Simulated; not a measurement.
# TiS2, PBE0: a self-consistent calculation at fixed positions

Program: an electronic-structure code (development build), plane waves with its own PAW datasets. The cell is a known structure type with other elements put in, at an estimated volume. It was generated, and needn't be a real material.

## Input

Lengths are in Å, energies in eV and positions fractional. Keys for the starting density, mixing and convergence are left out.

```yaml
crystal:
  lattice:
    - [3.386822, 0.0, 0.0]
    - [-1.693411, 2.933074, 0.0]
    - [0.0, 0.0, 5.171108]
  atoms:
    - { symbol: Ti, position: [0.0, 0.0, 0.0], spin: 0.7 }
    - { symbol: S, position: [0.6667, 0.3333, 0.2639] }
    - { symbol: S, position: [0.3333, 0.6667, 0.7361] }
  symmetry: { detect: false, time_reversal: true }
kpoints:
  mp_grid: { grid: [4, 4, 2], shift: [0, 0, 0] }
magnetization:
  spin_polarized: true
scf:
  occupations: { method: fermi_dirac }
hamiltonian:
  pseudopotentials: { kind: paw }
  xc: pbe0
basis:
  ecutwfc: 420
```

## Result

The hybrid ran on the mesh above. Its free energy and density were then corrected to a 6×6×4 mesh, by adding the change that a PBE run showed between the two meshes.

- Free energy: -4308.7794 eV per cell, -1436.2598 eV per atom (its zero depends on the PAW datasets)
- Valence electrons: 24
- k-points at the start of the run: 20
- Spin: collinear
- Total spin moment of the cell: about 0.1 μB

Electrons near each atom are the smooth valence density's integral over a sphere (radii in Å: Ti 1.40, S 1.32). The spheres may overlap, only waves up to 11 Å⁻¹ are summed, and the values aren't ionic charges. The spin moments are the program's own, from other spheres that don't overlap.

| Atom | Electrons | Spin moment, μB |
|---|---|---|
| Ti 1 | 11.17 | 0.05 |
| S 2 | 5.48 | -0.01 |
| S 3 | 5.48 | -0.01 |

Long-wave Fourier components of the smooth valence density, as its integral over the cell times exp(-iG·r), in electrons:

| h k l | d, Å | Re | Im |
|---|---|---|---|
| 0 0 1 | 5.171 | 8.96 | 0.00 |
| 0 1 0 | 2.933 | 4.49 | 0.00 |
| 1 0 0 | 2.933 | 4.48 | 0.00 |
| 1 -1 0 | 2.933 | 4.48 | 0.00 |
| 0 0 2 | 2.586 | 2.42 | 0.00 |
| 0 1 1 | 2.551 | 3.04 | 0.00 |
| 0 1 -1 | 2.551 | 9.59 | 0.00 |
| 1 0 1 | 2.551 | 9.60 | 0.00 |
| 1 0 -1 | 2.551 | 3.04 | 0.00 |
| 1 -1 1 | 2.551 | 3.04 | 0.00 |
| 1 -1 -1 | 2.551 | 9.60 | 0.00 |
| 0 1 2 | 1.940 | 5.33 | 0.00 |
| 0 1 -2 | 1.940 | 5.18 | 0.00 |
| 1 0 2 | 1.940 | 5.20 | 0.00 |

This state isn't known to be the ground state. A hybrid can settle in a wrong state on a partly filled d or f shell, so these values are doubtful.
